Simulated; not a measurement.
# Ce4Cu4, r2SCAN: a self-consistent calculation at fixed positions

Program: an electronic-structure code (development build), plane waves with its own PAW datasets. The cell is strained, with displaced atoms. It was generated, and needn't be a real material.

## Input

Lengths are in Å, energies in eV and positions fractional. Keys for the starting density, mixing and convergence are left out.

```yaml
crystal:
  lattice:
    - [7.247848, 0.011541, 0.001658]
    - [0.006798, 4.254379, -0.009985]
    - [0.001444, -0.014769, 6.284511]
  atoms:
    - { symbol: Ce, position: [0.180817, 0.21526, 0.127108] }
    - { symbol: Ce, position: [0.338079, 0.747242, 0.594377] }
    - { symbol: Ce, position: [0.665555, 0.311795, 0.393403] }
    - { symbol: Ce, position: [0.813717, 0.68838, 0.836503] }
    - { symbol: Cu, position: [0.025454, 0.243502, 0.621847] }
    - { symbol: Cu, position: [0.488832, 0.765831, 0.124408] }
    - { symbol: Cu, position: [0.551935, 0.271309, 0.911471] }
    - { symbol: Cu, position: [0.94996, 0.805445, 0.415033] }
kpoints:
  mp_grid: { grid: [3, 4, 3], shift: [0.5, 0.5, 0.0] }
magnetization:
  spin_polarized: false
scf:
  occupations: { method: fermi_dirac, width: 0.1471 }
  lower_state_search: standard
hamiltonian:
  pseudopotentials: { kind: paw }
  xc: r2scan
basis:
  ecutwfc: 500
```

## Result

- Free energy: -52883.4047 eV per cell, -6610.4256 eV per atom (its zero depends on the PAW datasets)
- Energy extrapolated to zero smearing: -52882.5531 eV per cell
- Valence electrons: 124
- k-points at the start of the run: 18
- Spin: not polarised

Electrons near each atom are the smooth valence density's integral over a sphere (radii in Å: Ce 1.40, Cu 1.40). The spheres may overlap, only waves up to 11 Å⁻¹ are summed, and the values aren't ionic charges.

| Atom | Electrons |
|---|---|
| Ce 1 | 9.25 |
| Ce 2 | 9.31 |
| Ce 3 | 9.36 |
| Ce 4 | 9.39 |
| Cu 5 | 18.63 |
| Cu 6 | 18.63 |
| Cu 7 | 18.65 |
| Cu 8 | 18.62 |

Long-wave Fourier components of the smooth valence density, as the integral over the cell of the density times exp(-iG·r), in electrons:

| h k l | d, Å | Re | Im |
|---|---|---|---|
| 1 0 0 | 7.248 | -2.36 | 7.54 |
| 0 0 1 | 6.285 | -4.22 | 0.88 |
| 1 0 1 | 4.749 | -43.8 | 7.49 |
| 1 0 -1 | 4.747 | -38.6 | -7.09 |
| 0 1 0 | 4.254 | 1.74 | -0.72 |
| 1 1 0 | 3.674 | 5.56 | -7.33 |
| 1 -1 0 | 3.664 | 8.67 | -1.41 |
| 2 0 0 | 3.624 | 42.2 | -3.22 |
| 0 1 -1 | 3.531 | -26.4 | 0.71 |
| 0 1 1 | 3.515 | 18.2 | -11.2 |
| 1 1 -1 | 3.177 | -6.43 | -2.13 |
| 1 -1 1 | 3.171 | -1.57 | -5.88 |
| 1 1 1 | 3.167 | -6.44 | -1.63 |
| 1 -1 -1 | 3.159 | -5.18 | 0.64 |

This state isn't known to be the ground state. Spin polarisation was switched off, and a magnetic state may lie much lower.
